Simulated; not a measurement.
# NdB, PBE: a self-consistent calculation at fixed positions

Program: an electronic-structure code (development build), plane waves with its own PAW datasets. The cell is a known structure type with other elements put in, at an estimated volume. It was generated, and needn't be a real material.

## Input

Lengths are in Å, energies in eV and positions fractional. Keys for the starting density, mixing and convergence are left out.

```yaml
crystal:
  lattice:
    - [3.567474, 0.0, 0.0]
    - [0.0, 3.567474, 0.0]
    - [0.0, 0.0, 3.567474]
  atoms:
    - { symbol: Nd, position: [0.0, 0.0, 0.0] }
    - { symbol: B, position: [0.5, 0.5, 0.5] }
kpoints:
  mp_grid: { grid: [5, 5, 5], shift: [0.5, 0.5, 0.5] }
magnetization:
  spin_polarized: false
scf:
  occupations: { method: fermi_dirac, width: 0.0353 }
  lower_state_search: "off"
hamiltonian:
  pseudopotentials: { kind: paw }
  xc: pbe
basis:
  ecutwfc: 420
```

## Result

- Free energy: -7484.0091 eV per cell, -3742.0046 eV per atom (its zero depends on the PAW datasets)
- Energy extrapolated to zero smearing: -7483.9544 eV per cell
- Valence electrons: 17
- k-points at the start of the run: 10
- Spin: not polarised

Electrons near each atom are the smooth valence density's integral over a sphere (radii in Å: Nd 1.40, B 1.15). The spheres may overlap, only waves up to 11 Å⁻¹ are summed, and the values aren't ionic charges.

| Atom | Electrons |
|---|---|
| Nd 1 | 11.46 |
| B 2 | 2.23 |

Long-wave Fourier components of the smooth valence density, as its integral over the cell times exp(-iG·r), in electrons:

| h k l | d, Å | Re | Im |
|---|---|---|---|
| 0 0 1 | 3.567 | 6.14 | 0.00 |
| 0 1 0 | 3.567 | 6.14 | 0.00 |
| 1 0 0 | 3.567 | 6.14 | 0.00 |
| 0 1 1 | 2.523 | 5.96 | 0.00 |
| 0 1 -1 | 2.523 | 5.96 | 0.00 |
| 1 0 1 | 2.523 | 5.96 | 0.00 |
| 1 0 -1 | 2.523 | 5.96 | 0.00 |
| 1 1 0 | 2.523 | 5.96 | 0.00 |
| 1 -1 0 | 2.523 | 5.96 | 0.00 |
| 1 1 1 | 2.060 | 3.15 | 0.00 |
| 1 1 -1 | 2.060 | 3.15 | 0.00 |
| 1 -1 1 | 2.060 | 3.15 | 0.00 |
| 1 -1 -1 | 2.060 | 3.15 | 0.00 |
| 0 0 2 | 1.784 | 2.43 | 0.00 |

This state isn't known to be the ground state.
